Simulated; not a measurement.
# I2O4Sr2Bi2, r2SCAN: a self-consistent calculation at fixed positions

Program: an electronic-structure code (development build), plane waves with its own PAW datasets. The cell is a slab in vacuum. It was generated, and needn't be a real material.

## Input

Lengths are in Å, energies in eV and positions fractional. Keys for the starting density, mixing and convergence are left out.

```yaml
crystal:
  lattice:
    - [5.894927, 0.0, 0.0]
    - [-0.170308, -5.890668, 0.0]
    - [0.0, 0.0, 21.73017845]
  atoms:
    - { symbol: I, position: [0.849124, 0.739649, 0.39422901] }
    - { symbol: I, position: [0.251058, 0.276213, 0.39116108] }
    - { symbol: O, position: [0.535854, 0.00883, 0.55459204] }
    - { symbol: O, position: [0.088271, 0.490872, 0.53738509] }
    - { symbol: O, position: [0.07007, 0.980231, 0.55636892] }
    - { symbol: O, position: [0.580313, 0.517675, 0.535435] }
    - { symbol: Sr, position: [0.821634, 0.759983, 0.60795175] }
    - { symbol: Sr, position: [0.769942, 0.23772, 0.48819594] }
    - { symbol: Bi, position: [0.363268, 0.716624, 0.50565383] }
    - { symbol: Bi, position: [0.285247, 0.220161, 0.60883892] }
kpoints:
  mp_grid: { grid: [3, 3, 1], shift: [0.5, 0.5, 0.0] }
magnetization:
  spin_polarized: false
scf:
  occupations: { method: fermi_dirac }
  lower_state_search: "off"
hamiltonian:
  pseudopotentials: { kind: paw }
  xc: r2scan
efield:
  axis: 3
  dipole_correction: true
basis:
  ecutwfc: 500
```

## Result

- Free energy: -49265.9385 eV per cell, -4926.5939 eV per atom (its zero depends on the PAW datasets)
- Energy extrapolated to zero smearing: -49265.8237 eV per cell
- Valence electrons: 108
- k-points at the start of the run: 5
- Spin: not polarised

Electrons near each atom are the smooth valence density's integral over a sphere (radii in Å: I 1.40, O 0.95, Sr 1.40, Bi 1.40). The spheres may overlap, only waves up to 11 Å⁻¹ are summed, and the values aren't ionic charges.

| Atom | Electrons |
|---|---|
| I 1 | 15.02 |
| I 2 | 15.03 |
| O 3 | 5.66 |
| O 4 | 5.58 |
| O 5 | 5.63 |
| O 6 | 5.82 |
| Sr 7 | 8.11 |
| Sr 8 | 8.08 |
| Bi 9 | 13.05 |
| Bi 10 | 12.63 |

Long-wave Fourier components of the smooth valence density, as its integral over the cell times exp(-iG·r), in electrons:

| h k l | d, Å | Re | Im |
|---|---|---|---|
| 0 0 1 | 21.730 | -92.7 | 0.88 |
| 0 0 2 | 10.865 | 54.9 | -3.40 |
| 0 0 3 | 7.243 | -13.0 | 8.46 |
| 1 0 0 | 5.893 | 1.66 | -10.8 |
| 0 1 0 | 5.891 | -2.47 | 0.67 |
| 1 0 1 | 5.687 | 2.95 | 3.57 |
| 1 0 -1 | 5.687 | -2.40 | 13.8 |
| 0 1 1 | 5.686 | 4.31 | 3.16 |
| 0 1 -1 | 5.686 | 1.19 | -6.86 |
| 0 0 4 | 5.433 | -15.6 | -15.2 |
| 1 0 2 | 5.180 | -9.60 | 4.45 |
| 1 0 -2 | 5.180 | -0.41 | -11.5 |
| 0 1 2 | 5.178 | -5.48 | -3.11 |
| 0 1 -2 | 5.178 | -1.51 | 12.3 |

This state isn't known to be the ground state.
